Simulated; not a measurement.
# Ti2O5Os3Br2, r2SCAN: a self-consistent calculation at fixed positions

Program: an electronic-structure code (development build), plane waves with its own PAW datasets. The cell is a known structure type with other elements put in, at an estimated volume. It was generated, and needn't be a real material.

## Input

Lengths are in Å, energies in eV and positions fractional. Keys for the starting density, mixing and convergence are left out.

```yaml
crystal:
  lattice:
    - [0.0, 3.66762689, 0.0]
    - [3.66762689, 0.0, 0.0]
    - [1.83381345, 1.83381345, -11.78505148]
  atoms:
    - { symbol: Ti, position: [0.42647, 0.42647, 0.14706] }
    - { symbol: Ti, position: [0.57353, 0.57353, 0.85294] }
    - { symbol: O, position: [0.08382, 0.58382, 0.83236] }
    - { symbol: O, position: [0.58382, 0.08382, 0.83236] }
    - { symbol: O, position: [0.91618, 0.41618, 0.16764] }
    - { symbol: O, position: [0.41618, 0.91618, 0.16764] }
    - { symbol: Os, position: [0.14647, 0.14647, 0.70706] }
    - { symbol: Os, position: [0.85353, 0.85353, 0.29294] }
    - { symbol: Br, position: [0.29987, 0.29987, 0.40026] }
    - { symbol: Br, position: [0.70013, 0.70013, 0.59974] }
    - { symbol: Os, position: [0.0, 0.0, 0.0] }
    - { symbol: O, position: [0.5, 0.5, 0.0] }
kpoints:
  mp_grid: { grid: [5, 5, 2], shift: [0.5, 0.5, 0.0] }
magnetization:
  spin_polarized: false
scf:
  occupations: { method: fermi_dirac }
  lower_state_search: "off"
hamiltonian:
  pseudopotentials: { kind: paw }
  xc: r2scan
basis:
  ecutwfc: 500
```

## Result

- Free energy: -47619.2678 eV per cell, -3968.2723 eV per atom (its zero depends on the PAW datasets)
- Energy extrapolated to zero smearing: -47619.0929 eV per cell
- Valence electrons: 116
- k-points at the start of the run: 18
- Spin: not polarised

Electrons near each atom are the smooth valence density's integral over a sphere (radii in Å: Ti 1.40, O 0.95, Os 1.40, Br 1.40). The spheres may overlap, only waves up to 11 Å⁻¹ are summed, and the values aren't ionic charges.

| Atom | Electrons |
|---|---|
| Ti 1 | 13.12 |
| Ti 2 | 13.12 |
| O 3 | 5.82 |
| O 4 | 5.82 |
| O 5 | 5.82 |
| O 6 | 5.82 |
| Os 7 | 14.46 |
| Os 8 | 14.46 |
| Br 9 | 6.09 |
| Br 10 | 6.09 |
| Os 11 | 14.45 |
| O 12 | 5.90 |

Long-wave Fourier components of the smooth valence density, as its integral over the cell times exp(-iG·r), in electrons:

| h k l | d, Å | Re | Im |
|---|---|---|---|
| 0 0 1 | 11.785 | 27.8 | 0.00 |
| 0 0 2 | 5.893 | -17.6 | 0.00 |
| 0 0 3 | 3.928 | -1.02 | 0.00 |
| 0 1 0 | 3.624 | 1.77 | 0.00 |
| 0 1 1 | 3.624 | 1.77 | 0.00 |
| 1 0 0 | 3.624 | 1.77 | 0.00 |
| 1 0 1 | 3.624 | 1.77 | 0.00 |
| 0 1 2 | 3.323 | -10.7 | 0.00 |
| 0 1 -1 | 3.323 | -10.7 | 0.00 |
| 1 0 2 | 3.323 | -10.7 | 0.00 |
| 1 0 -1 | 3.323 | -10.7 | 0.00 |
| 0 0 4 | 2.946 | -3.21 | 0.00 |
| 0 1 3 | 2.895 | 6.72 | 0.00 |
| 0 1 -2 | 2.895 | 6.72 | 0.00 |

This state isn't known to be the ground state.
